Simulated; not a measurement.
# O8W2Co2Fe, r2SCAN +U: a self-consistent calculation at fixed positions

Program: an electronic-structure code (development build), plane waves with its own PAW datasets. The cell is a crystal's, with a point defect. It was generated, and needn't be a real material.

## Input

Lengths are in Å, energies in eV and positions fractional. Keys for the starting density, mixing and convergence are left out.

```yaml
crystal:
  lattice:
    - [4.787081, -0.002706, -0.070647]
    - [-0.003295, 5.858744, -0.07047]
    - [-0.074909, -0.061353, 5.152513]
  atoms:
    - { symbol: O, position: [0.23377, 0.385883, 0.382658] }
    - { symbol: O, position: [0.737126, 0.374036, 0.085766] }
    - { symbol: O, position: [0.720491, 0.612948, 0.615737] }
    - { symbol: O, position: [0.270335, 0.614294, 0.875688] }
    - { symbol: W, position: [0.01091, 0.174432, 0.25359] }
    - { symbol: W, position: [0.989501, 0.810947, 0.739479] }
    - { symbol: O, position: [0.190871, 0.084287, 0.936456] }
    - { symbol: O, position: [0.763459, 0.111655, 0.594091] }
    - { symbol: O, position: [0.806684, 0.904957, 0.082736] }
    - { symbol: O, position: [0.209214, 0.890864, 0.421272] }
    - { symbol: Co, position: [0.480104, 0.682098, 0.254196] }
    - { symbol: Co, position: [0.521142, 0.323637, 0.730603] }
    - { symbol: Fe, position: [0.969626, 0.272883, 0.744583] }
kpoints:
  mp_grid: { grid: [4, 3, 4], shift: [0.5, 0.5, 0.0] }
magnetization:
  spin_polarized: false
scf:
  occupations: { method: fermi_dirac }
  lower_state_search: "off"
hamiltonian:
  pseudopotentials: { kind: paw }
  xc: r2scan
  hubbard:
    projectors: all-electron-ortho-atomic
    sites:
      - { species: Co, l: d, u: 2.75, j: 0.7 }
      - { species: W, l: d, u: 3.03, j: 0.7 }
basis:
  ecutwfc: 500
```

## Result

- Free energy: -40076.7540 eV per cell, -3082.8272 eV per atom (its zero depends on the PAW datasets)
- Energy extrapolated to zero smearing: -40076.5903 eV per cell
- Valence electrons: 126
- k-points at the start of the run: 24
- Spin: not polarised

Electrons near each atom are the smooth valence density's integral over a sphere (radii in Å: O 0.95, W 1.40, Co 1.39, Fe 1.40). The spheres may overlap, only waves up to 11 Å⁻¹ are summed, and the values aren't ionic charges.

| Atom | Electrons |
|---|---|
| O 1 | 5.83 |
| O 2 | 5.69 |
| O 3 | 5.77 |
| O 4 | 5.69 |
| W 5 | 13.42 |
| W 6 | 12.97 |
| O 7 | 5.87 |
| O 8 | 6.06 |
| O 9 | 5.74 |
| O 10 | 5.75 |
| Co 11 | 16.18 |
| Co 12 | 16.96 |
| Fe 13 | 17.77 |

Eigenvalues of the Hubbard occupation matrices (for one spin):

- W 5 5d: 0.34 0.34 0.38 0.41 0.49
- W 6 5d: 0.34 0.35 0.36 0.39 0.46
- Co 11 3d: 0.37 0.41 0.99 0.99 0.99
- Co 12 3d: 0.42 0.50 0.93 0.98 0.99

Long-wave Fourier components of the smooth valence density, as its integral over the cell times exp(-iG·r), in electrons:

| h k l | d, Å | Re | Im |
|---|---|---|---|
| 0 1 0 | 5.857 | -4.44 | -13.6 |
| 0 0 1 | 5.150 | -2.67 | 14.6 |
| 1 0 0 | 4.785 | 8.79 | 2.86 |
| 0 1 -1 | 3.914 | -16.9 | 4.50 |
| 0 1 1 | 3.822 | 20.1 | -3.38 |
| 1 -1 0 | 3.709 | 16.3 | 12.2 |
| 1 1 0 | 3.703 | 28.5 | -12.9 |
| 1 0 -1 | 3.558 | 10.3 | -9.91 |
| 1 0 1 | 3.455 | -6.26 | 10.8 |
| 1 1 -1 | 3.062 | 22.0 | -3.17 |
| 1 -1 -1 | 3.021 | -23.3 | 5.14 |
| 1 -1 1 | 2.999 | 24.3 | -4.33 |
| 1 1 1 | 2.954 | -19.8 | 0.92 |
| 0 2 0 | 2.929 | -28.4 | 3.18 |

This state isn't known to be the ground state.
